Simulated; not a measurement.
# NCdLi2, r2SCAN: a self-consistent calculation at fixed positions

Program: an electronic-structure code (development build), plane waves with its own PAW datasets. The cell is a known structure type with other elements put in, then strained and with its atoms displaced. It was generated, and needn't be a real material.

## Input

Lengths are in Å, energies in eV and positions fractional. Keys for the starting density, mixing and convergence are left out.

```yaml
crystal:
  lattice:
    - [-0.028157, 2.946955, 2.960701]
    - [2.993039, -0.016106, 2.948649]
    - [2.978396, 2.920261, -0.001463]
  atoms:
    - { symbol: "N", position: [0.506062, 0.525092, 0.46266] }
    - { symbol: Cd, position: [0.908467, 0.11183, 0.024555] }
    - { symbol: Li, position: [0.258828, 0.231016, 0.221531] }
    - { symbol: Li, position: [0.696906, 0.723058, 0.818156] }
kpoints:
  mp_grid: { grid: [5, 5, 5], shift: [0.5, 0.5, 0.0] }
magnetization:
  spin_polarized: false
scf:
  occupations: { method: fermi_dirac }
  lower_state_search: "off"
hamiltonian:
  pseudopotentials: { kind: paw }
  xc: r2scan
basis:
  ecutwfc: 500
```

## Result

- Free energy: -9061.0957 eV per cell, -2265.2739 eV per atom (its zero depends on the PAW datasets)
- Energy extrapolated to zero smearing: -9061.0776 eV per cell
- Valence electrons: 31
- k-points at the start of the run: 63
- Spin: not polarised

Electrons near each atom are the smooth valence density's integral over a sphere (radii in Å: N 1.02, Cd 1.40, Li 1.40). The spheres may overlap, only waves up to 11 Å⁻¹ are summed, and the values aren't ionic charges.

| Atom | Electrons |
|---|---|
| N 1 | 4.46 |
| Cd 2 | 18.84 |
| Li 3 | 3.04 |
| Li 4 | 3.24 |

Long-wave Fourier components of the smooth valence density, as its integral over the cell times exp(-iG·r), in electrons:

| h k l | d, Å | Re | Im |
|---|---|---|---|
| 1 0 0 | 3.450 | 7.70 | 7.99 |
| 0 1 0 | 3.431 | 7.26 | -8.86 |
| 0 0 1 | 3.409 | 11.9 | -3.25 |
| 1 1 1 | 3.407 | 9.84 | -4.25 |
| 0 1 1 | 2.999 | 8.70 | -9.99 |
| 1 1 0 | 2.955 | 13.1 | -3.40 |
| 1 0 1 | 2.941 | 11.8 | 6.06 |
| 1 -1 0 | 2.115 | 7.96 | 9.70 |
| 1 0 -1 | 2.110 | 12.0 | 6.72 |
| 1 2 1 | 2.100 | 10.4 | -7.51 |
| 2 1 1 | 2.088 | 14.3 | 3.71 |
| 1 1 2 | 2.085 | 13.6 | -3.46 |
| 0 1 -1 | 2.081 | 12.9 | -5.09 |
| 1 -1 -1 | 1.813 | 0.85 | 8.34 |

This state isn't known to be the ground state.
